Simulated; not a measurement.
# Cs2FeS6, a composed functional: a self-consistent calculation at fixed positions

Program: an electronic-structure code (development build), plane waves with its own PAW datasets. The cell is a known structure type with other elements put in, at an estimated volume. It was generated, and needn't be a real material.

## Input

Lengths are in Å, energies in eV and positions fractional. Keys for the starting density, mixing and convergence are left out.

```yaml
crystal:
  lattice:
    - [0.0, 4.8643812, 4.8643812]
    - [4.8643812, 0.0, 4.8643812]
    - [4.8643812, 4.8643812, 0.0]
  atoms:
    - { symbol: Cs, position: [0.25, 0.25, 0.25] }
    - { symbol: Cs, position: [0.75, 0.75, 0.75] }
    - { symbol: Fe, position: [0.0, 0.0, 0.0] }
    - { symbol: S, position: [0.76, 0.24, 0.24] }
    - { symbol: S, position: [0.24, 0.76, 0.24] }
    - { symbol: S, position: [0.24, 0.76, 0.76] }
    - { symbol: S, position: [0.76, 0.24, 0.76] }
    - { symbol: S, position: [0.24, 0.24, 0.76] }
    - { symbol: S, position: [0.76, 0.76, 0.24] }
kpoints:
  mp_grid: { grid: [3, 3, 3], shift: [0.0, 0.0, 0.0] }
magnetization:
  spin_polarized: false
scf:
  occupations: { method: fermi_dirac }
  lower_state_search: "off"
hamiltonian:
  pseudopotentials: { kind: paw }
  xc: { exchange: r2scan, correlation: pbesol }
basis:
  ecutwfc: 500
```

## Result

- Free energy: -21331.9942 eV per cell, -2370.2216 eV per atom (its zero depends on the PAW datasets)
- Energy extrapolated to zero smearing: -21331.7116 eV per cell
- Valence electrons: 70
- k-points at the start of the run: 4
- Spin: not polarised

Electrons near each atom are the smooth valence density's integral over a sphere (radii in Å: Cs 1.40, Fe 1.40, S 1.32). The spheres may overlap, only waves up to 11 Å⁻¹ are summed, and the values aren't ionic charges.

| Atom | Electrons |
|---|---|
| Cs 1 | 6.73 |
| Cs 2 | 6.73 |
| Fe 3 | 15.87 |
| S 4 | 5.04 |
| S 5 | 5.04 |
| S 6 | 5.04 |
| S 7 | 5.04 |
| S 8 | 5.04 |
| S 9 | 5.04 |

Long-wave Fourier components of the smooth valence density, as its integral over the cell times exp(-iG·r), in electrons:

| h k l | d, Å | Re | Im |
|---|---|---|---|
| 0 0 1 | 5.617 | 16.0 | 0.00 |
| 0 1 0 | 5.617 | 16.0 | 0.00 |
| 1 0 0 | 5.617 | 16.0 | 0.00 |
| 1 1 1 | 5.617 | 16.0 | 0.00 |
| 0 1 1 | 4.864 | 11.1 | 0.00 |
| 1 0 1 | 4.864 | 11.1 | 0.00 |
| 1 1 0 | 4.864 | 11.1 | 0.00 |
| 0 1 -1 | 3.440 | 13.5 | 0.00 |
| 1 0 -1 | 3.440 | 13.5 | 0.00 |
| 1 1 2 | 3.440 | 13.5 | 0.00 |
| 1 2 1 | 3.440 | 13.5 | 0.00 |
| 1 -1 0 | 3.440 | 13.5 | 0.00 |
| 2 1 1 | 3.440 | 13.5 | 0.00 |
| 0 1 2 | 2.933 | 10.9 | 0.00 |

This state isn't known to be the ground state.
